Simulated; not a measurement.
# Ag2S6Fe2, r2SCAN: a self-consistent calculation at fixed positions

Program: an electronic-structure code (development build), plane waves with its own PAW datasets. The cell is a known structure type with other elements put in, at an estimated volume. It was generated, and needn't be a real material.

## Input

Lengths are in Å, energies in eV and positions fractional. Keys for the starting density, mixing and convergence are left out.

```yaml
crystal:
  lattice:
    - [3.30753415, 0.0, 0.0]
    - [1.65376708, -6.8888419, 0.0]
    - [0.0, 0.0, -7.59258066]
  atoms:
    - { symbol: Ag, position: [0.998, 0.004, 0.75] }
    - { symbol: Ag, position: [0.002, 0.996, 0.25] }
    - { symbol: S, position: [0.893, 0.214, 0.015] }
    - { symbol: S, position: [0.107, 0.786, 0.515] }
    - { symbol: S, position: [0.675, 0.65, 0.836] }
    - { symbol: S, position: [0.325, 0.35, 0.336] }
    - { symbol: Fe, position: [0.2621, 0.4758, 0.012] }
    - { symbol: Fe, position: [0.7379, 0.5242, 0.512] }
    - { symbol: S, position: [0.668, 0.664, 0.186] }
    - { symbol: S, position: [0.332, 0.336, 0.686] }
kpoints:
  mp_grid: { grid: [6, 3, 3], shift: [0.5, 0.5, 0.0] }
magnetization:
  spin_polarized: false
scf:
  occupations: { method: fermi_dirac }
  lower_state_search: "off"
hamiltonian:
  pseudopotentials: { kind: paw }
  xc: r2scan
basis:
  ecutwfc: 500
```

## Result

- Free energy: -29613.0402 eV per cell, -2961.3040 eV per atom (its zero depends on the PAW datasets)
- Energy extrapolated to zero smearing: -29612.9483 eV per cell
- Valence electrons: 106
- k-points at the start of the run: 18
- Spin: not polarised

Electrons near each atom are the smooth valence density's integral over a sphere (radii in Å: Ag 1.40, S 1.32, Fe 1.40). The spheres may overlap, only waves up to 11 Å⁻¹ are summed, and the values aren't ionic charges.

| Atom | Electrons |
|---|---|
| Ag 1 | 18.07 |
| Ag 2 | 18.07 |
| S 3 | 5.39 |
| S 4 | 5.39 |
| S 5 | 5.18 |
| S 6 | 5.18 |
| Fe 7 | 15.65 |
| Fe 8 | 15.65 |
| S 9 | 5.18 |
| S 10 | 5.18 |

Long-wave Fourier components of the smooth valence density, as its integral over the cell times exp(-iG·r), in electrons:

| h k l | d, Å | Re | Im |
|---|---|---|---|
| 0 1 0 | 6.889 | -3.47 | 0.00 |
| 0 1 1 | 5.102 | 0.52 | -6.22 |
| 0 1 -1 | 5.102 | -0.52 | -6.22 |
| 0 0 2 | 3.796 | -5.00 | -4.02 |
| 0 2 0 | 3.444 | 40.2 | 0.00 |
| 0 1 2 | 3.325 | -45.4 | 2.40 |
| 0 1 -2 | 3.325 | -45.4 | -2.40 |
| 1 0 0 | 3.216 | 23.8 | 0.00 |
| 1 1 0 | 3.216 | 23.8 | 0.00 |
| 0 2 1 | 3.137 | 1.60 | -0.03 |
| 0 2 -1 | 3.137 | -1.60 | -0.03 |
| 1 0 1 | 2.961 | -1.53 | -15.4 |
| 1 0 -1 | 2.961 | 1.53 | -15.4 |
| 1 1 1 | 2.961 | 1.53 | 15.4 |

This state isn't known to be the ground state.
